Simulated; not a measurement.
# AuCl, a composed functional: a self-consistent calculation at fixed positions

Program: an electronic-structure code (development build), plane waves with its own PAW datasets. The cell is a known structure type with other elements put in, at an estimated volume. It was generated, and needn't be a real material.

## Input

Lengths are in Å, energies in eV and positions fractional. Keys for the starting density, mixing and convergence are left out.

```yaml
crystal:
  lattice:
    - [3.631266, 0.0, 0.0]
    - [0.0, 3.631266, 0.0]
    - [0.0, 0.0, 3.631266]
  atoms:
    - { symbol: Au, position: [0.0, 0.0, 0.0] }
    - { symbol: Cl, position: [0.5, 0.5, 0.5] }
kpoints:
  mp_grid: { grid: [5, 5, 5], shift: [0.5, 0.5, 0.5] }
magnetization:
  spin_polarized: false
scf:
  occupations: { method: fermi_dirac }
  lower_state_search: "off"
hamiltonian:
  pseudopotentials: { kind: paw }
  xc: { exchange: r2scan, correlation: pbesol }
basis:
  ecutwfc: 500
```

## Result

- Free energy: -14263.3406 eV per cell, -7131.6703 eV per atom (its zero depends on the PAW datasets)
- Energy extrapolated to zero smearing: -14263.3392 eV per cell
- Valence electrons: 26
- k-points at the start of the run: 10
- Spin: not polarised

Electrons near each atom are the smooth valence density's integral over a sphere (radii in Å: Au 1.40, Cl 1.28). The spheres may overlap, only waves up to 11 Å⁻¹ are summed, and the values aren't ionic charges.

| Atom | Electrons |
|---|---|
| Au 1 | 17.44 |
| Cl 2 | 6.11 |

Long-wave Fourier components of the smooth valence density, as its integral over the cell times exp(-iG·r), in electrons:

| h k l | d, Å | Re | Im |
|---|---|---|---|
| 0 0 1 | 3.631 | 9.11 | 0.00 |
| 0 1 0 | 3.631 | 9.11 | 0.00 |
| 1 0 0 | 3.631 | 9.11 | 0.00 |
| 0 1 1 | 2.568 | 12.8 | 0.00 |
| 0 1 -1 | 2.568 | 12.8 | 0.00 |
| 1 0 1 | 2.568 | 12.8 | 0.00 |
| 1 0 -1 | 2.568 | 12.8 | 0.00 |
| 1 1 0 | 2.568 | 12.8 | 0.00 |
| 1 -1 0 | 2.568 | 12.8 | 0.00 |
| 1 1 1 | 2.096 | 6.25 | 0.00 |
| 1 1 -1 | 2.096 | 6.25 | 0.00 |
| 1 -1 1 | 2.096 | 6.25 | 0.00 |
| 1 -1 -1 | 2.096 | 6.25 | 0.00 |
| 0 0 2 | 1.816 | 6.96 | 0.00 |

This state isn't known to be the ground state.
